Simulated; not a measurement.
# Zn2Ge2Li4S8, r2SCAN: a self-consistent calculation at fixed positions

Program: an electronic-structure code (development build), plane waves with its own PAW datasets. The cell is a known structure type with other elements put in, at an estimated volume. It was generated, and needn't be a real material.

## Input

Lengths are in Å, energies in eV and positions fractional. Keys for the starting density, mixing and convergence are left out.

```yaml
crystal:
  lattice:
    - [7.573076, 0.0, 0.0]
    - [0.0, 6.704326, 0.0]
    - [0.0, 0.0, 6.233542]
  atoms:
    - { symbol: Zn, position: [0.0, 0.85255, 0.37172] }
    - { symbol: Zn, position: [0.5, 0.14745, 0.87172] }
    - { symbol: Ge, position: [0.5, 0.82613, 0.37507] }
    - { symbol: Ge, position: [0.0, 0.17387, 0.87507] }
    - { symbol: Li, position: [0.7546, 0.6689, 0.877] }
    - { symbol: Li, position: [0.7454, 0.3311, 0.377] }
    - { symbol: Li, position: [0.2454, 0.6689, 0.877] }
    - { symbol: Li, position: [0.2546, 0.3311, 0.377] }
    - { symbol: S, position: [0.0, 0.86589, 0.77174] }
    - { symbol: S, position: [0.5, 0.13411, 0.27174] }
    - { symbol: S, position: [0.72929, 0.66872, 0.25376] }
    - { symbol: S, position: [0.77071, 0.33128, 0.75376] }
    - { symbol: S, position: [0.27071, 0.66872, 0.25376] }
    - { symbol: S, position: [0.22929, 0.33128, 0.75376] }
    - { symbol: S, position: [0.5, 0.80719, 0.72108] }
    - { symbol: S, position: [0.0, 0.19281, 0.22108] }
kpoints:
  mp_grid: { grid: [3, 3, 3], shift: [0.5, 0.0, 0.5] }
magnetization:
  spin_polarized: false
scf:
  occupations: { method: gaussian, width: 0.0505 }
  lower_state_search: "off"
hamiltonian:
  pseudopotentials: { kind: paw }
  xc: r2scan
basis:
  ecutwfc: 500
```

## Result

- Free energy: -23339.9749 eV per cell, -1458.7484 eV per atom (its zero depends on the PAW datasets)
- Energy extrapolated to zero smearing: -23339.9749 eV per cell
- Valence electrons: 112
- k-points at the start of the run: 8
- Spin: not polarised

Electrons near each atom are the smooth valence density's integral over a sphere (radii in Å: Zn 1.40, Ge 1.40, Li 1.40, S 1.32). The spheres may overlap, only waves up to 11 Å⁻¹ are summed, and the values aren't ionic charges.

| Atom | Electrons |
|---|---|
| Zn 1 | 11.04 |
| Zn 2 | 11.04 |
| Ge 3 | 13.59 |
| Ge 4 | 13.59 |
| Li 5 | 3.04 |
| Li 6 | 3.04 |
| Li 7 | 3.04 |
| Li 8 | 3.04 |
| S 9 | 5.48 |
| S 10 | 5.48 |
| S 11 | 5.46 |
| S 12 | 5.46 |
| S 13 | 5.46 |
| S 14 | 5.46 |
| S 15 | 5.48 |
| S 16 | 5.48 |

Long-wave Fourier components of the smooth valence density, as the integral over the cell of the density times exp(-iG·r), in electrons:

| h k l | d, Å | Re | Im |
|---|---|---|---|
| 0 1 0 | 6.704 | 20.2 | 0.00 |
| 1 1 0 | 5.020 | 0.00 | -8.14 |
| 1 -1 0 | 5.020 | 0.00 | 8.14 |
| 1 0 1 | 4.813 | 5.51 | 4.42 |
| 1 0 -1 | 4.813 | 5.51 | -4.42 |
| 0 1 1 | 4.565 | 20.9 | -20.7 |
| 0 1 -1 | 4.565 | -20.9 | -20.7 |
| 1 1 1 | 3.910 | 0.30 | 0.15 |
| 1 1 -1 | 3.910 | 0.30 | -0.15 |
| 1 -1 1 | 3.910 | 0.30 | 0.15 |
| 1 -1 -1 | 3.910 | 0.30 | -0.15 |
| 2 0 0 | 3.787 | 31.7 | 0.00 |
| 0 2 0 | 3.352 | -32.8 | 0.00 |
| 2 1 0 | 3.297 | 35.8 | 0.00 |

This state isn't known to be the ground state.
